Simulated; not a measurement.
# ReO6YSr2, LDA: a self-consistent calculation at fixed positions

Program: an electronic-structure code (development build), plane waves with its own PAW datasets. The cell is disordered. It was generated, and needn't be a real material.

## Input

Lengths are in Å, energies in eV and positions fractional. Keys for the starting density, mixing and convergence are left out.

```yaml
crystal:
  lattice:
    - [5.313096, 0.112063, -0.923432]
    - [0.210081, 5.805081, 0.154525]
    - [0.35571, -0.545334, 4.924728]
  atoms:
    - { symbol: Re, position: [0.682668, 0.021455, 0.143479] }
    - { symbol: O, position: [0.81702, 0.357413, 0.344712] }
    - { symbol: O, position: [0.323976, 0.213885, 0.357942] }
    - { symbol: O, position: [0.883034, 0.713609, 0.519652] }
    - { symbol: O, position: [0.516567, 0.46671, 0.291976] }
    - { symbol: O, position: [0.163911, 0.385152, 0.066585] }
    - { symbol: O, position: [0.125946, 0.611687, 0.73572] }
    - { symbol: "Y", position: [0.999281, 0.109534, 0.705637] }
    - { symbol: Sr, position: [0.205166, 0.797636, 0.210688] }
    - { symbol: Sr, position: [0.59238, 0.535681, 0.801649] }
kpoints:
  mp_grid: { grid: [4, 3, 4], shift: [0.5, 0.0, 0.5] }
magnetization:
  spin_polarized: false
scf:
  occupations: { method: fermi_dirac }
  lower_state_search: "off"
hamiltonian:
  pseudopotentials: { kind: paw }
  xc: lda
basis:
  ecutwfc: 420
```

## Result

- Free energy: -24560.6709 eV per cell, -2456.0671 eV per atom (its zero depends on the PAW datasets)
- Energy extrapolated to zero smearing: -24560.4998 eV per cell
- Valence electrons: 82
- k-points at the start of the run: 24
- Spin: not polarised

Electrons near each atom are the smooth valence density's integral over a sphere (radii in Å: Re 1.40, O 0.95, Y 1.40, Sr 1.40). The spheres may overlap, only waves up to 11 Å⁻¹ are summed, and the values aren't ionic charges.

| Atom | Electrons |
|---|---|
| Re 1 | 13.34 |
| O 2 | 5.40 |
| O 3 | 5.37 |
| O 4 | 5.44 |
| O 5 | 5.41 |
| O 6 | 5.38 |
| O 7 | 5.43 |
| Y 8 | 8.84 |
| Sr 9 | 8.26 |
| Sr 10 | 8.11 |

Long-wave Fourier components of the smooth valence density, as its integral over the cell times exp(-iG·r), in electrons:

| h k l | d, Å | Re | Im |
|---|---|---|---|
| 0 1 0 | 5.786 | -3.51 | -3.51 |
| 1 0 0 | 5.361 | 4.28 | 3.82 |
| 0 0 1 | 4.928 | 0.55 | -11.8 |
| 1 1 0 | 4.022 | 5.75 | 8.04 |
| 0 1 -1 | 3.901 | 9.55 | 5.82 |
| 1 -1 0 | 3.849 | 2.52 | 2.83 |
| 1 0 -1 | 3.819 | -6.26 | -12.2 |
| 0 1 1 | 3.618 | -2.12 | -6.49 |
| 1 0 1 | 3.463 | -4.34 | 8.80 |
| 1 1 -1 | 3.328 | -7.28 | 1.96 |
| 1 -1 -1 | 3.063 | -4.11 | 4.93 |
| 1 -1 1 | 3.005 | -6.62 | 20.4 |
| 1 1 1 | 2.939 | 5.86 | 6.98 |
| 0 2 0 | 2.893 | 5.66 | -4.48 |

This state isn't known to be the ground state.
